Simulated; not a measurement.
# RuO2, r2SCAN with spin-orbit coupling: a self-consistent calculation at fixed positions

Program: an electronic-structure code (development build), plane waves with its own PAW datasets. The cell is a known structure type with other elements put in, then strained and with its atoms displaced. It was generated, and needn't be a real material.

## Input

Lengths are in Å, energies in eV and positions fractional. Keys for the starting density, mixing and convergence are left out.

```yaml
crystal:
  lattice:
    - [0.019689, 2.441041, 2.432949]
    - [2.515235, -0.000322, 2.452959]
    - [2.498408, 2.444225, 0.016505]
  atoms:
    - { symbol: Ru, position: [0.99412, 0.996066, 0.044431], spin: 2, spin_axis: [0.71481, 0.69931, 0.00472] }
    - { symbol: O, position: [0.142123, 0.324816, 0.296187] }
    - { symbol: O, position: [0.776953, 0.74194, 0.791959] }
kpoints:
  mp_grid: { grid: [6, 6, 6], shift: [0.5, 0.0, 0.5] }
magnetization:
  noncollinear: true
  spin_orbit: true
scf:
  occupations: { method: fermi_dirac, width: 0.063 }
hamiltonian:
  pseudopotentials: { kind: paw_fr }
  xc: r2scan
basis:
  ecutwfc: 500
```

## Result

- Free energy: -7018.2786 eV per cell, -2339.4262 eV per atom (its zero depends on the PAW datasets)
- Energy extrapolated to zero smearing: -7018.2771 eV per cell
- Valence electrons: 28
- k-points at the start of the run: 216
- Spin: spinor wavefunctions, with every site's spin moment under 0.01 μB

Electrons near each atom are the smooth valence density's integral over a sphere (radii in Å: Ru 1.40, O 0.95). The spheres may overlap, only waves up to 11 Å⁻¹ are summed, and the values aren't ionic charges.

| Atom | Electrons |
|---|---|
| Ru 1 | 15.32 |
| O 2 | 5.72 |
| O 3 | 5.68 |

Long-wave Fourier components of the smooth valence density, as the integral over the cell of the density times exp(-iG·r), in electrons:

| h k l | d, Å | Re | Im |
|---|---|---|---|
| 0 1 0 | 2.852 | 6.92 | 0.66 |
| 1 1 1 | 2.852 | 7.62 | -1.66 |
| 0 0 1 | 2.826 | 8.52 | -2.45 |
| 1 0 0 | 2.821 | 12.3 | 1.20 |
| 0 1 1 | 2.497 | 1.10 | 1.49 |
| 1 0 1 | 2.443 | 0.55 | -1.70 |
| 1 1 0 | 2.434 | 0.26 | 0.15 |
| 1 2 1 | 1.756 | 8.90 | -2.96 |
| 1 1 2 | 1.747 | 8.17 | -4.50 |
| 1 -1 0 | 1.745 | 7.81 | 1.74 |
| 1 0 -1 | 1.730 | 7.87 | 3.54 |
| 0 1 -1 | 1.726 | 8.79 | 1.62 |
| 2 1 1 | 1.723 | 8.25 | -0.69 |
| 1 2 2 | 1.506 | 2.46 | -1.13 |

This state isn't known to be the ground state.
